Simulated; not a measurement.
# ReNiF6Ba2, a composed functional: a self-consistent calculation at fixed positions

Program: an electronic-structure code (development build), plane waves with its own PAW datasets. The cell is a known structure type with other elements put in, at an estimated volume. It was generated, and needn't be a real material.

## Input

Lengths are in Å, energies in eV and positions fractional. Keys for the starting density, mixing and convergence are left out.

```yaml
crystal:
  lattice:
    - [0.0, 5.935297, 0.0]
    - [5.935297, 0.0, 0.0]
    - [2.967649, 2.967649, -4.237457]
  atoms:
    - { symbol: Re, position: [0.5, 0.5, 0.0] }
    - { symbol: Ni, position: [0.0, 0.0, 0.0] }
    - { symbol: F, position: [0.2277, 0.2861, 0.0] }
    - { symbol: F, position: [0.2861, 0.7723, 0.0] }
    - { symbol: F, position: [0.7723, 0.7139, 0.0] }
    - { symbol: F, position: [0.7139, 0.2277, 0.0] }
    - { symbol: F, position: [0.2571, 0.2571, 0.4858] }
    - { symbol: F, position: [0.7429, 0.7429, 0.5142] }
    - { symbol: Ba, position: [0.75, 0.25, 0.5] }
    - { symbol: Ba, position: [0.25, 0.75, 0.5] }
kpoints:
  mp_grid: { grid: [2, 2, 3], shift: [0, 0, 0] }
magnetization:
  spin_polarized: false
scf:
  occupations: { method: fermi_dirac }
hamiltonian:
  pseudopotentials: { kind: paw }
  xc:
    exchange: pbe
    correlation: pbe
    exx: { coeff: 0.322, omega: 0.141 }
basis:
  ecutwfc: 420
```

## Result

The hybrid ran on the mesh above. Its free energy and density were then corrected to a 4×4×4 mesh, by adding the change that a PBE run showed between the two meshes.

- Free energy: -33468.8046 eV per cell, -3346.8805 eV per atom (its zero depends on the PAW datasets)
- Valence electrons: 95
- k-points at the start of the run: 8
- Spin: not polarised

Electrons near each atom are the smooth valence density's integral over a sphere (radii in Å: Re 1.40, Ni 1.38, F 0.96, Ba 1.40). The spheres may overlap, only waves up to 11 Å⁻¹ are summed, and the values aren't ionic charges.

| Atom | Electrons |
|---|---|
| Re 1 | 14.23 |
| Ni 2 | 17.48 |
| F 3 | 6.79 |
| F 4 | 6.79 |
| F 5 | 6.79 |
| F 6 | 6.79 |
| F 7 | 6.79 |
| F 8 | 6.79 |
| Ba 9 | 7.31 |
| Ba 10 | 7.31 |

Long-wave Fourier components of the smooth valence density, as its integral over the cell times exp(-iG·r), in electrons:

| h k l | d, Å | Re | Im |
|---|---|---|---|
| 0 1 0 | 4.862 | 2.58 | 0.00 |
| 0 1 1 | 4.862 | 2.58 | 0.00 |
| 1 0 0 | 4.862 | 2.58 | 0.00 |
| 1 0 1 | 4.862 | 2.58 | 0.00 |
| 0 0 1 | 4.237 | 28.2 | 0.00 |
| 1 1 1 | 4.197 | 27.4 | 0.00 |
| 1 -1 0 | 4.197 | 27.4 | 0.00 |
| 1 1 0 | 2.982 | 17.2 | 0.00 |
| 1 1 2 | 2.982 | 17.2 | 0.00 |
| 1 -1 1 | 2.982 | 17.2 | 0.00 |
| 1 -1 -1 | 2.982 | 17.2 | 0.00 |
| 0 2 1 | 2.968 | 19.4 | 0.00 |
| 2 0 1 | 2.968 | 19.4 | 0.00 |
| 0 1 -1 | 2.551 | 6.27 | 0.00 |

This state isn't known to be the ground state.
